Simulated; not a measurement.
# Pt3BNd, r2SCAN: a self-consistent calculation at fixed positions

Program: an electronic-structure code (development build), plane waves with its own PAW datasets. The cell is strained, with displaced atoms. It was generated, and needn't be a real material.

## Input

Lengths are in Å, energies in eV and positions fractional. Keys for the starting density, mixing and convergence are left out.

```yaml
crystal:
  lattice:
    - [4.080902, 0.08722, -0.003643]
    - [0.08722, 4.005097, -0.026527]
    - [-0.004609, -0.033566, 5.192744]
  atoms:
    - { symbol: Pt, position: [0.476897, 0.428395, 0.151015] }
    - { symbol: B, position: [0.456523, 0.468838, 0.6579] }
    - { symbol: Pt, position: [0.990162, 0.461784, 0.518104] }
    - { symbol: Pt, position: [0.506741, 0.963153, 0.427376] }
    - { symbol: Nd, position: [0.979636, 0.021516, 0.956999] }
kpoints:
  mp_grid: { grid: [5, 5, 4], shift: [0.0, 0.5, 0.5] }
magnetization:
  spin_polarized: false
scf:
  occupations: { method: fermi_dirac }
  lower_state_search: standard
hamiltonian:
  pseudopotentials: { kind: paw }
  xc: r2scan
basis:
  ecutwfc: 500
```

## Result

- Free energy: -45112.0968 eV per cell, -9022.4194 eV per atom (its zero depends on the PAW datasets)
- Energy extrapolated to zero smearing: -45111.9082 eV per cell
- Valence electrons: 71
- k-points at the start of the run: 50
- Spin: not polarised

Electrons near each atom are the smooth valence density's integral over a sphere (radii in Å: Pt 1.40, B 1.15, Nd 1.40). The spheres may overlap, only waves up to 11 Å⁻¹ are summed, and the values aren't ionic charges.

| Atom | Electrons |
|---|---|
| Pt 1 | 17.37 |
| B 2 | 2.81 |
| Pt 3 | 17.23 |
| Pt 4 | 17.30 |
| Nd 5 | 11.56 |

Long-wave Fourier components of the smooth valence density, as its integral over the cell times exp(-iG·r), in electrons:

| h k l | d, Å | Re | Im |
|---|---|---|---|
| 0 0 1 | 5.192 | -10.8 | -12.4 |
| 1 0 0 | 4.078 | -6.43 | 0.06 |
| 0 1 0 | 4.002 | -5.19 | -7.54 |
| 1 0 -1 | 3.209 | 0.78 | -17.4 |
| 1 0 1 | 3.205 | -1.47 | 15.3 |
| 0 1 -1 | 3.190 | 4.47 | -6.19 |
| 0 1 1 | 3.150 | 0.25 | -0.61 |
| 1 1 0 | 2.920 | -4.36 | 1.36 |
| 1 -1 0 | 2.797 | -3.20 | 3.17 |
| 0 0 2 | 2.596 | 15.9 | -1.89 |
| 1 1 -1 | 2.557 | 22.3 | 8.09 |
| 1 1 1 | 2.534 | 28.8 | 5.78 |
| 1 -1 1 | 2.471 | 23.4 | -6.16 |
| 1 -1 -1 | 2.454 | 26.6 | -1.96 |

This state isn't known to be the ground state.
